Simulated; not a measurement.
# O6V4, r2SCAN +U: a self-consistent calculation at fixed positions

Program: an electronic-structure code (development build), plane waves with its own PAW datasets. The cell is strained, with displaced atoms. It was generated, and needn't be a real material.

## Input

Lengths are in Å, energies in eV and positions fractional. Keys for the starting density, mixing and convergence are left out.

```yaml
crystal:
  lattice:
    - [4.2610503, 2.45907991, 0.01530743]
    - [4.26680091, -2.468967, -0.00176521]
    - [5.51740144, -0.02226595, -4.56841359]
  atoms:
    - { symbol: O, position: [0.20502727, 0.53206232, 0.22754813], spin: 0.0 }
    - { symbol: O, position: [0.48099216, 0.82304451, 0.25363177], spin: 0.0 }
    - { symbol: O, position: [0.80723039, 0.4824077, 0.77268287], spin: 0.0 }
    - { symbol: O, position: [0.53386499, 0.17887619, 0.75272079], spin: 0.0 }
    - { symbol: O, position: [0.16935939, 0.79640702, 0.75469803], spin: 0.0 }
    - { symbol: O, position: [0.82828591, 0.21803747, 0.23140311], spin: 0.0 }
    - { symbol: V, position: [0.76266554, 0.74873901, 0.976716], spin: 2.0 }
    - { symbol: V, position: [0.24857077, 0.21735534, 0.56666267], spin: -2.0 }
    - { symbol: V, position: [0.23764159, 0.21924075, 0.05669502], spin: 2.0 }
    - { symbol: V, position: [0.75049249, 0.75350558, 0.45926959], spin: -2.0 }
kpoints:
  mp_grid: { grid: [5, 5, 4], shift: [0.0, 0.0, 0.0] }
magnetization:
  spin_polarized: true
scf:
  occupations: { method: gaussian, width: 0.0126 }
hamiltonian:
  pseudopotentials: { kind: paw }
  xc: r2scan
  hubbard: { projectors: atomic, sites: [{ species: V, l: d, u_eff: 2.37 }] }
basis:
  ecutwfc: 500
```

## Result

- Free energy: -15070.6737 eV per cell, -1507.0674 eV per atom (its zero depends on the PAW datasets)
- Energy extrapolated to zero smearing: -15070.6737 eV per cell
- Valence electrons: 88
- k-points at the start of the run: 51
- Spin: collinear
- Total spin moment of the cell: about 0.0 μB

Electrons near each atom are the smooth valence density's integral over a sphere (radii in Å: O 0.95, V 1.40). The spheres may overlap, only waves up to 11 Å⁻¹ are summed, and the values aren't ionic charges. The spin moments are the program's own, from other spheres that don't overlap.

| Atom | Electrons | Spin moment, μB |
|---|---|---|
| O 1 | 5.74 | 0.02 |
| O 2 | 5.92 | 0.00 |
| O 3 | 5.77 | -0.01 |
| O 4 | 5.85 | -0.01 |
| O 5 | 6.31 | 0.04 |
| O 6 | 6.26 | -0.03 |
| V 7 | 15.04 | -0.92 |
| V 8 | 13.56 | -1.21 |
| V 9 | 14.87 | 0.71 |
| V 10 | 13.38 | 1.52 |

Long-wave Fourier components of the smooth valence density, as the integral over the cell of the density times exp(-iG·r), in electrons:

| h k l | d, Å | Re | Im |
|---|---|---|---|
| 0 0 1 | 4.577 | 2.69 | -0.47 |
| 1 1 1 | 4.114 | -2.22 | 0.21 |
| 0 1 1 | 4.063 | 1.01 | -0.21 |
| 1 0 1 | 4.041 | 1.25 | 0.80 |
| 1 0 0 | 3.662 | -0.34 | 0.50 |
| 0 1 0 | 3.648 | 0.71 | 0.79 |
| 1 1 2 | 3.560 | -35.6 | 1.87 |
| 1 1 0 | 2.724 | -26.2 | -3.05 |
| 0 1 2 | 2.659 | -12.7 | 0.93 |
| 1 0 2 | 2.641 | -14.8 | 2.04 |
| 1 -1 0 | 2.464 | 14.4 | -2.83 |
| 1 2 2 | 2.464 | 0.36 | 0.86 |
| 2 1 2 | 2.458 | -0.05 | -0.35 |
| 1 0 -1 | 2.335 | 2.00 | -0.08 |

This state isn't known to be the ground state.
